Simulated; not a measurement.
# Cd2Si2S4Cs2, a composed functional: a self-consistent calculation at fixed positions

Program: an electronic-structure code (development build), plane waves with its own PAW datasets. The cell is a known structure type with other elements put in, at an estimated volume. It was generated, and needn't be a real material.

## Input

Lengths are in Å, energies in eV and positions fractional. Keys for the starting density, mixing and convergence are left out.

```yaml
crystal:
  lattice:
    - [6.637304, 0.0, 0.0]
    - [3.318652, -7.085148, 0.0]
    - [0.0, 0.0, -6.086422]
  atoms:
    - { symbol: Cd, position: [0.75, 0.0, 0.5] }
    - { symbol: Cd, position: [0.25, 0.0, 0.5] }
    - { symbol: Si, position: [0.5, 0.0, 0.0] }
    - { symbol: Si, position: [0.0, 0.0, 0.0] }
    - { symbol: S, position: [0.6087, 0.7826, 0.7119] }
    - { symbol: S, position: [0.8913, 0.2174, 0.7119] }
    - { symbol: S, position: [0.3913, 0.2174, 0.2881] }
    - { symbol: S, position: [0.1087, 0.7826, 0.2881] }
    - { symbol: Cs, position: [0.25, 0.5, 0.7719] }
    - { symbol: Cs, position: [0.75, 0.5, 0.2281] }
kpoints:
  mp_grid: { grid: [3, 3, 3], shift: [0.0, 0.5, 0.5] }
magnetization:
  spin_polarized: false
scf:
  occupations: { method: fermi_dirac, width: 0.0432 }
  lower_state_search: "off"
hamiltonian:
  pseudopotentials: { kind: paw }
  xc: { exchange: { b88: 0.11, rpbe: 0.89 }, correlation: pbe }
basis:
  ecutwfc: 420
```

## Result

- Free energy: -32793.7608 eV per cell, -3279.3761 eV per atom (its zero depends on the PAW datasets)
- Energy extrapolated to zero smearing: -32793.7483 eV per cell
- Valence electrons: 90
- k-points at the start of the run: 8
- Spin: not polarised

Electrons near each atom are the smooth valence density's integral over a sphere (radii in Å: Cd 1.40, Si 1.40, S 1.32, Cs 1.40). The spheres may overlap, only waves up to 11 Å⁻¹ are summed, and the values aren't ionic charges.

| Atom | Electrons |
|---|---|
| Cd 1 | 18.70 |
| Cd 2 | 18.70 |
| Si 3 | 3.04 |
| Si 4 | 3.04 |
| S 5 | 5.34 |
| S 6 | 5.34 |
| S 7 | 5.34 |
| S 8 | 5.34 |
| Cs 9 | 6.70 |
| Cs 10 | 6.70 |

Long-wave Fourier components of the smooth valence density, as its integral over the cell times exp(-iG·r), in electrons:

| h k l | d, Å | Re | Im |
|---|---|---|---|
| 0 1 0 | 7.085 | 33.1 | 0.00 |
| 0 0 1 | 6.086 | -32.8 | 0.00 |
| 0 1 1 | 4.617 | -30.7 | 0.00 |
| 0 1 -1 | 4.617 | -30.7 | 0.00 |
| 1 0 1 | 4.277 | -0.11 | 0.00 |
| 1 0 -1 | 4.277 | 0.11 | 0.00 |
| 1 1 1 | 4.277 | 0.11 | 0.00 |
| 1 1 -1 | 4.277 | -0.11 | 0.00 |
| 0 2 0 | 3.543 | 28.1 | 0.00 |
| 2 1 0 | 3.319 | -6.37 | 0.00 |
| 1 2 1 | 3.253 | 17.3 | 0.00 |
| 1 2 -1 | 3.253 | -17.3 | 0.00 |
| 1 -1 1 | 3.253 | -17.3 | 0.00 |
| 1 -1 -1 | 3.253 | 17.3 | 0.00 |

This state isn't known to be the ground state.
